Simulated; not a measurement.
# Ni4Bi8, PBE: a self-consistent calculation at fixed positions

Program: an electronic-structure code (development build), plane waves with its own PAW datasets. The cell is strained, with displaced atoms. It was generated, and needn't be a real material.

## Input

Lengths are in Å, energies in eV and positions fractional. Keys for the starting density, mixing and convergence are left out.

```yaml
crystal:
  lattice:
    - [-0.981629, 3.981424, 5.409156]
    - [6.327973, -2.017712, 0.087297]
    - [0.960158, 4.02138, -5.443163]
  atoms:
    - { symbol: Ni, position: [0.280438, 0.457888, 0.943827] }
    - { symbol: Ni, position: [0.776951, 0.447771, 0.432016] }
    - { symbol: Ni, position: [0.191719, 0.536131, 0.526401] }
    - { symbol: Ni, position: [0.733168, 0.552735, 0.068506] }
    - { symbol: Bi, position: [0.060349, 0.839411, 0.348107] }
    - { symbol: Bi, position: [0.583374, 0.857252, 0.888179] }
    - { symbol: Bi, position: [0.445286, 0.158926, 0.148877] }
    - { symbol: Bi, position: [0.949051, 0.170696, 0.63283] }
    - { symbol: Bi, position: [0.511865, 0.31649, 0.683037] }
    - { symbol: Bi, position: [0.953402, 0.329778, 0.135726] }
    - { symbol: Bi, position: [0.996717, 0.665511, 0.820851] }
    - { symbol: Bi, position: [0.512575, 0.666079, 0.337563] }
kpoints:
  mp_grid: { grid: [3, 3, 3], shift: [0.0, 0.5, 0.0] }
magnetization:
  spin_polarized: false
scf:
  occupations: { method: fermi_dirac }
  lower_state_search: "off"
hamiltonian:
  pseudopotentials: { kind: paw }
  xc: pbe
basis:
  ecutwfc: 420
```

## Result

- Free energy: -122530.7534 eV per cell, -10210.8961 eV per atom (its zero depends on the PAW datasets)
- Energy extrapolated to zero smearing: -122530.6642 eV per cell
- Valence electrons: 192
- k-points at the start of the run: 14
- Spin: not polarised

Electrons near each atom are the smooth valence density's integral over a sphere (radii in Å: Ni 1.38, Bi 1.40). The spheres may overlap, only waves up to 11 Å⁻¹ are summed, and the values aren't ionic charges.

| Atom | Electrons |
|---|---|
| Ni 1 | 17.62 |
| Ni 2 | 17.86 |
| Ni 3 | 17.62 |
| Ni 4 | 17.97 |
| Bi 5 | 12.88 |
| Bi 6 | 12.81 |
| Bi 7 | 12.85 |
| Bi 8 | 12.87 |
| Bi 9 | 12.81 |
| Bi 10 | 12.95 |
| Bi 11 | 12.88 |
| Bi 12 | 12.88 |

Long-wave Fourier components of the smooth valence density, as its integral over the cell times exp(-iG·r), in electrons:

| h k l | d, Å | Re | Im |
|---|---|---|---|
| 0 0 1 | 6.409 | 2.52 | -5.72 |
| 0 1 0 | 6.237 | -60.7 | -2.52 |
| 1 0 0 | 6.070 | 4.29 | 8.19 |
| 1 0 -1 | 5.438 | -28.1 | 1.19 |
| 1 -1 0 | 5.353 | -6.54 | -4.21 |
| 0 1 -1 | 4.894 | -2.58 | -2.04 |
| 1 -1 -1 | 4.479 | 30.4 | 0.24 |
| 0 1 1 | 4.140 | 5.41 | 3.95 |
| 1 -1 1 | 3.817 | -7.38 | 2.32 |
| 1 0 1 | 3.803 | -4.99 | 5.20 |
| 1 1 -1 | 3.802 | 0.45 | 3.53 |
| 1 1 0 | 3.758 | -4.28 | 0.40 |
| 1 0 -2 | 3.349 | -1.64 | -0.14 |
| 1 -2 0 | 3.261 | 3.56 | -3.48 |

This state isn't known to be the ground state.
